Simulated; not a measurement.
# K4OBr2, Hartree-Fock: a self-consistent calculation at fixed positions

Program: an electronic-structure code (development build), plane waves with its own PAW datasets. The cell is strained, with displaced atoms. It was generated, and needn't be a real material.

## Input

Lengths are in Å, energies in eV and positions fractional. Keys for the starting density, mixing and convergence are left out.

```yaml
crystal:
  lattice:
    - [-0.024646, 5.232815, -0.057756]
    - [5.168379, -0.024646, 0.040251]
    - [2.507218, 2.696848, -8.426051]
  atoms:
    - { symbol: K, position: [0.514321, 0.004358, 0.990351] }
    - { symbol: K, position: [0.99997, 0.512421, 0.005841] }
    - { symbol: K, position: [0.155094, 0.148163, 0.692301] }
    - { symbol: K, position: [0.844374, 0.851509, 0.304493] }
    - { symbol: O, position: [0.013855, 0.003999, 0.006764] }
    - { symbol: Br, position: [0.364667, 0.351201, 0.281326] }
    - { symbol: Br, position: [0.653282, 0.626024, 0.699571] }
kpoints:
  mp_grid: { grid: [2, 2, 1], shift: [0, 0, 0] }
magnetization:
  spin_polarized: false
scf:
  occupations: { method: fermi_dirac }
hamiltonian:
  pseudopotentials: { kind: paw }
  xc: hf
basis:
  ecutwfc: 420
```

## Result

The hybrid ran on the mesh above. Its free energy and density were then corrected to a 4×4×2 mesh, by adding the change that a PBE run showed between the two meshes.

- Free energy: -12143.0205 eV per cell, -1734.7172 eV per atom (its zero depends on the PAW datasets)
- Valence electrons: 56
- k-points at the start of the run: 4
- Spin: not polarised

Electrons near each atom are the smooth valence density's integral over a sphere (radii in Å: K 1.40, O 0.95, Br 1.40). The spheres may overlap, only waves up to 11 Å⁻¹ are summed, and the values aren't ionic charges.

| Atom | Electrons |
|---|---|
| K 1 | 7.86 |
| K 2 | 7.88 |
| K 3 | 7.82 |
| K 4 | 7.84 |
| O 5 | 5.71 |
| Br 6 | 6.13 |
| Br 7 | 6.13 |

Long-wave Fourier components of the smooth valence density, as its integral over the cell times exp(-iG·r), in electrons:

| h k l | d, Å | Re | Im |
|---|---|---|---|
| 0 0 1 | 8.415 | 13.6 | -0.35 |
| 1 0 1 | 5.027 | 7.69 | -0.77 |
| 1 0 0 | 4.965 | 7.30 | 0.49 |
| 0 1 0 | 4.962 | 7.46 | -0.29 |
| 0 1 1 | 4.919 | 7.69 | -0.12 |
| 0 0 2 | 4.207 | 0.86 | -1.32 |
| 1 0 2 | 3.869 | 1.65 | -1.34 |
| 0 1 -1 | 3.830 | 1.53 | -0.01 |
| 1 0 -1 | 3.785 | 1.50 | 0.09 |
| 0 1 2 | 3.772 | 1.47 | 2.11 |
| 1 -1 0 | 3.694 | 13.5 | -1.44 |
| 1 1 1 | 3.660 | 13.4 | 0.92 |
| 1 -1 1 | 3.416 | -11.1 | -0.69 |
| 1 1 2 | 3.362 | -12.2 | -0.58 |

This state isn't known to be the ground state.
